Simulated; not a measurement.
# MgSnNi2, PBE: a self-consistent calculation at fixed positions

Program: an electronic-structure code (development build), plane waves with its own PAW datasets. The cell is strained, with displaced atoms. It was generated, and needn't be a real material.

## Input

Lengths are in Å, energies in eV and positions fractional. Keys for the starting density, mixing and convergence are left out.

```yaml
crystal:
  lattice:
    - [0.072654, 3.043687, 3.103707]
    - [3.145222, 0.042148, 3.134213]
    - [3.067757, 2.996729, 0.119612]
  atoms:
    - { symbol: Mg, position: [0.498993, 0.548805, 0.480251] }
    - { symbol: Sn, position: [0.003953, 0.978304, 0.98929] }
    - { symbol: Ni, position: [0.264436, 0.265336, 0.232023] }
    - { symbol: Ni, position: [0.746668, 0.758787, 0.757843] }
kpoints:
  mp_grid: { grid: [5, 5, 5], shift: [0.0, 0.5, 0.0] }
magnetization:
  spin_polarized: false
scf:
  occupations: { method: fermi_dirac }
  lower_state_search: "off"
hamiltonian:
  pseudopotentials: { kind: paw }
  xc: pbe
basis:
  ecutwfc: 420
```

## Result

- Free energy: -19628.2181 eV per cell, -4907.0545 eV per atom (its zero depends on the PAW datasets)
- Energy extrapolated to zero smearing: -19628.1818 eV per cell
- Valence electrons: 60
- k-points at the start of the run: 63
- Spin: not polarised

Electrons near each atom are the smooth valence density's integral over a sphere (radii in Å: Mg 1.40, Sn 1.40, Ni 1.38). The spheres may overlap, only waves up to 11 Å⁻¹ are summed, and the values aren't ionic charges.

| Atom | Electrons |
|---|---|
| Mg 1 | 9.39 |
| Sn 2 | 12.60 |
| Ni 3 | 17.79 |
| Ni 4 | 17.77 |

Long-wave Fourier components of the smooth valence density, as its integral over the cell times exp(-iG·r), in electrons:

| h k l | d, Å | Re | Im |
|---|---|---|---|
| 1 1 1 | 3.602 | 1.52 | 3.04 |
| 0 1 0 | 3.535 | 1.30 | 3.63 |
| 1 0 0 | 3.492 | -0.05 | -0.22 |
| 0 0 1 | 3.419 | 3.91 | -0.26 |
| 0 1 1 | 3.067 | -12.3 | 1.60 |
| 1 1 0 | 3.055 | -12.2 | 1.83 |
| 1 0 1 | 2.998 | -12.1 | 1.37 |
| 1 2 1 | 2.220 | 33.5 | -4.50 |
| 2 1 1 | 2.172 | 33.8 | -2.67 |
| 1 -1 0 | 2.147 | 33.5 | 1.84 |
| 1 1 2 | 2.141 | 33.5 | 0.03 |
| 1 0 -1 | 2.114 | 33.1 | -2.65 |
| 0 1 -1 | 2.109 | 32.5 | -4.42 |
| 2 2 1 | 1.880 | -1.73 | 4.17 |

This state isn't known to be the ground state.
